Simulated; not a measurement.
# Sc2Si2Tb2, a composed functional: a self-consistent calculation at fixed positions

Program: an electronic-structure code (development build), plane waves with its own PAW datasets. The cell is a known structure type with other elements put in, at an estimated volume. It was generated, and needn't be a real material.

## Input

Lengths are in Å, energies in eV and positions fractional. Keys for the starting density, mixing and convergence are left out.

```yaml
crystal:
  lattice:
    - [4.1700128, 0.0, 0.0]
    - [0.0, 4.1700128, 0.0]
    - [0.0, 0.0, 7.84841177]
  atoms:
    - { symbol: Sc, position: [0.75, 0.25, 0.0], spin: 0.0 }
    - { symbol: Sc, position: [0.25, 0.75, 0.0], spin: 0.0 }
    - { symbol: Si, position: [0.25, 0.25, 0.2324], spin: 0.0 }
    - { symbol: Si, position: [0.75, 0.75, 0.7676], spin: 0.0 }
    - { symbol: Tb, position: [0.25, 0.25, 0.6519], spin: 6.0 }
    - { symbol: Tb, position: [0.75, 0.75, 0.3481], spin: 6.0 }
kpoints:
  mp_grid: { grid: [4, 4, 3], shift: [0, 0, 0] }
magnetization:
  spin_polarized: true
scf:
  occupations: { method: methfessel_paxton, width: 0.0272 }
hamiltonian:
  pseudopotentials: { kind: paw }
  xc:
    exchange: pbe
    correlation: pbe
    exx: { coeff: 0.341, omega: 0.252 }
basis:
  ecutwfc: 420
```

## Result

- Free energy: -25441.8280 eV per cell, -4240.3047 eV per atom (its zero depends on the PAW datasets)
- Energy extrapolated to zero smearing: -25441.8279 eV per cell
- Valence electrons: 68
- k-points at the start of the run: 12
- Spin: collinear
- Total spin moment of the cell: about 14.5 μB

Electrons near each atom are the smooth valence density's integral over a sphere (radii in Å: Sc 1.40, Si 1.40, Tb 1.40). The spheres may overlap, only waves up to 11 Å⁻¹ are summed, and the values aren't ionic charges. The spin moments are the program's own, from other spheres that don't overlap.

| Atom | Electrons | Spin moment, μB |
|---|---|---|
| Sc 1 | 9.62 | 0.26 |
| Sc 2 | 9.62 | 0.26 |
| Si 3 | 3.42 | -0.07 |
| Si 4 | 3.42 | -0.07 |
| Tb 5 | 16.62 | 6.33 |
| Tb 6 | 16.62 | 6.33 |

Long-wave Fourier components of the smooth valence density, as its integral over the cell times exp(-iG·r), in electrons:

| h k l | d, Å | Re | Im |
|---|---|---|---|
| 0 0 1 | 7.848 | 0.67 | 0.00 |
| 0 0 2 | 3.924 | 2.18 | 0.00 |
| 0 1 1 | 3.683 | 17.9 | 0.00 |
| 0 1 -1 | 3.683 | -17.9 | 0.00 |
| 1 0 1 | 3.683 | 17.9 | 0.00 |
| 1 0 -1 | 3.683 | -17.9 | 0.00 |
| 1 1 0 | 2.949 | -12.4 | 0.00 |
| 1 -1 0 | 2.949 | 12.4 | 0.00 |
| 0 1 2 | 2.858 | -21.2 | 0.00 |
| 0 1 -2 | 2.858 | 21.2 | 0.00 |
| 1 0 2 | 2.858 | -21.2 | 0.00 |
| 1 0 -2 | 2.858 | 21.2 | 0.00 |
| 1 1 1 | 2.760 | 23.7 | 0.00 |
| 1 1 -1 | 2.760 | 23.7 | 0.00 |

This state isn't known to be the ground state. An open f shell has many self-consistent states, and a run often ends in a higher one.
